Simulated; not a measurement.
# Ag2Bi2Ba2, r2SCAN: a self-consistent calculation at fixed positions

Program: an electronic-structure code (development build), plane waves with its own PAW datasets. The cell is a known structure type with other elements put in, then strained and with its atoms displaced. It was generated, and needn't be a real material.

## Input

Lengths are in Å, energies in eV and positions fractional. Keys for the starting density, mixing and convergence are left out.

```yaml
crystal:
  lattice:
    - [4.900402, -0.000491, 0.004173]
    - [-2.450626, 4.095394, 0.007825]
    - [0.008333, 0.022856, 9.553617]
  atoms:
    - { symbol: Ag, position: [0.385621, 0.680367, 0.735848] }
    - { symbol: Ag, position: [0.67408, 0.382755, 0.225506] }
    - { symbol: Bi, position: [0.365663, 0.691732, 0.234126] }
    - { symbol: Bi, position: [0.661491, 0.356794, 0.757816] }
    - { symbol: Ba, position: [0.965453, 0.968634, 0.993146] }
    - { symbol: Ba, position: [0.008942, 0.939086, 0.506824] }
kpoints:
  mp_grid: { grid: [4, 5, 2], shift: [0.5, 0.0, 0.0] }
magnetization:
  spin_polarized: false
scf:
  occupations: { method: fermi_dirac }
  lower_state_search: "off"
hamiltonian:
  pseudopotentials: { kind: paw }
  xc: r2scan
basis:
  ecutwfc: 500
```

## Result

- Free energy: -51962.7725 eV per cell, -8660.4621 eV per atom (its zero depends on the PAW datasets)
- Energy extrapolated to zero smearing: -51962.7684 eV per cell
- Valence electrons: 88
- k-points at the start of the run: 20
- Spin: not polarised

Electrons near each atom are the smooth valence density's integral over a sphere (radii in Å: Ag 1.40, Bi 1.40, Ba 1.40). The spheres may overlap, only waves up to 11 Å⁻¹ are summed, and the values aren't ionic charges.

| Atom | Electrons |
|---|---|
| Ag 1 | 18.20 |
| Ag 2 | 18.17 |
| Bi 3 | 13.05 |
| Bi 4 | 13.11 |
| Ba 5 | 7.37 |
| Ba 6 | 7.34 |

Long-wave Fourier components of the smooth valence density, as the integral over the cell of the density times exp(-iG·r), in electrons:

| h k l | d, Å | Re | Im |
|---|---|---|---|
| 0 0 1 | 9.553 | 3.28 | 0.92 |
| 0 0 2 | 4.777 | -41.4 | -8.85 |
| 1 -1 0 | 4.206 | -6.28 | -2.89 |
| 1 0 0 | 4.205 | -20.5 | 5.49 |
| 0 1 0 | 4.095 | -17.7 | 8.15 |
| 1 0 1 | 3.854 | 5.43 | 1.29 |
| 1 -1 -1 | 3.850 | 9.31 | -2.11 |
| 1 -1 1 | 3.848 | -10.0 | 0.46 |
| 1 0 -1 | 3.843 | -7.57 | 6.46 |
| 0 1 1 | 3.771 | -7.46 | -0.70 |
| 0 1 -1 | 3.757 | 4.50 | -5.28 |
| 0 0 3 | 3.184 | -6.04 | -0.23 |
| 1 0 2 | 3.162 | 32.6 | 1.26 |
| 1 -1 -2 | 3.158 | 19.9 | -3.40 |

This state isn't known to be the ground state.
